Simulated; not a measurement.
# PdCoO2, PBE +U: a self-consistent calculation at fixed positions

Program: an electronic-structure code (development build), plane waves with its own PAW datasets. The cell is strained, with displaced atoms. It was generated, and needn't be a real material.

## Input

Lengths are in Å, energies in eV and positions fractional. Keys for the starting density, mixing and convergence are left out.

```yaml
crystal:
  lattice:
    - [1.435105, 2.383781, -0.051819]
    - [-1.418051, 2.373935, -0.019021]
    - [-0.074393, -1.671587, 5.803224]
  atoms:
    - { symbol: Pd, position: [0.025313, 0.949658, 0.000776] }
    - { symbol: Co, position: [0.431292, 0.552407, 0.470056] }
    - { symbol: O, position: [0.128052, 0.112682, 0.349868] }
    - { symbol: O, position: [0.916327, 0.829479, 0.659827] }
kpoints:
  mp_grid: { grid: [7, 7, 3], shift: [0.5, 0.0, 0.5] }
magnetization:
  spin_polarized: true
scf:
  occupations: { method: fermi_dirac }
hamiltonian:
  pseudopotentials: { kind: paw }
  xc: pbe
  hubbard:
    projectors: all-electron-ortho-atomic
    sites:
      - { species: Co, l: d, u_eff: 3.06 }
      - { species: Pd, l: d, u_eff: 3.11 }
      - { species: O, l: p, u_eff: 5.56 }
    v: [{ species: [Co, O], l: [d, p], v: 0.63, r_cut: 1.943 }]
basis:
  ecutwfc: 420
```

## Result

- Free energy: -13223.7198 eV per cell, -3305.9299 eV per atom (its zero depends on the PAW datasets)
- Energy extrapolated to zero smearing: -13223.7148 eV per cell
- Valence electrons: 47
- k-points at the start of the run: 74
- Spin: collinear, with every site's spin moment under 0.01 μB

Electrons near each atom are the smooth valence density's integral over a sphere (radii in Å: Pd 1.40, Co 1.39, O 0.95). The spheres may overlap, only waves up to 11 Å⁻¹ are summed, and the values aren't ionic charges.

| Atom | Electrons |
|---|---|
| Pd 1 | 17.46 |
| Co 2 | 19.07 |
| O 3 | 6.08 |
| O 4 | 5.82 |

Long-wave Fourier components of the smooth valence density, as its integral over the cell times exp(-iG·r), in electrons:

| h k l | d, Å | Re | Im |
|---|---|---|---|
| 0 0 1 | 5.777 | -5.52 | -2.71 |
| 0 0 2 | 2.888 | 19.4 | 4.51 |
| 1 0 0 | 2.417 | 5.20 | -6.95 |
| 0 1 0 | 2.417 | 3.20 | 7.32 |
| 1 0 -1 | 2.383 | 20.2 | 1.16 |
| 1 1 -1 | 2.365 | 4.27 | 2.88 |
| 0 1 -1 | 2.345 | 20.1 | -1.98 |
| 1 1 0 | 2.276 | 19.3 | 2.43 |
| 0 1 1 | 2.130 | 11.2 | 0.03 |
| 1 1 -2 | 2.111 | 11.4 | -2.02 |
| 1 0 1 | 2.103 | 9.75 | 5.55 |
| 1 0 -2 | 2.037 | -7.51 | -1.24 |
| 0 1 -2 | 1.990 | -5.86 | 7.16 |
| 1 1 1 | 1.934 | -6.72 | -1.63 |

This state isn't known to be the ground state.
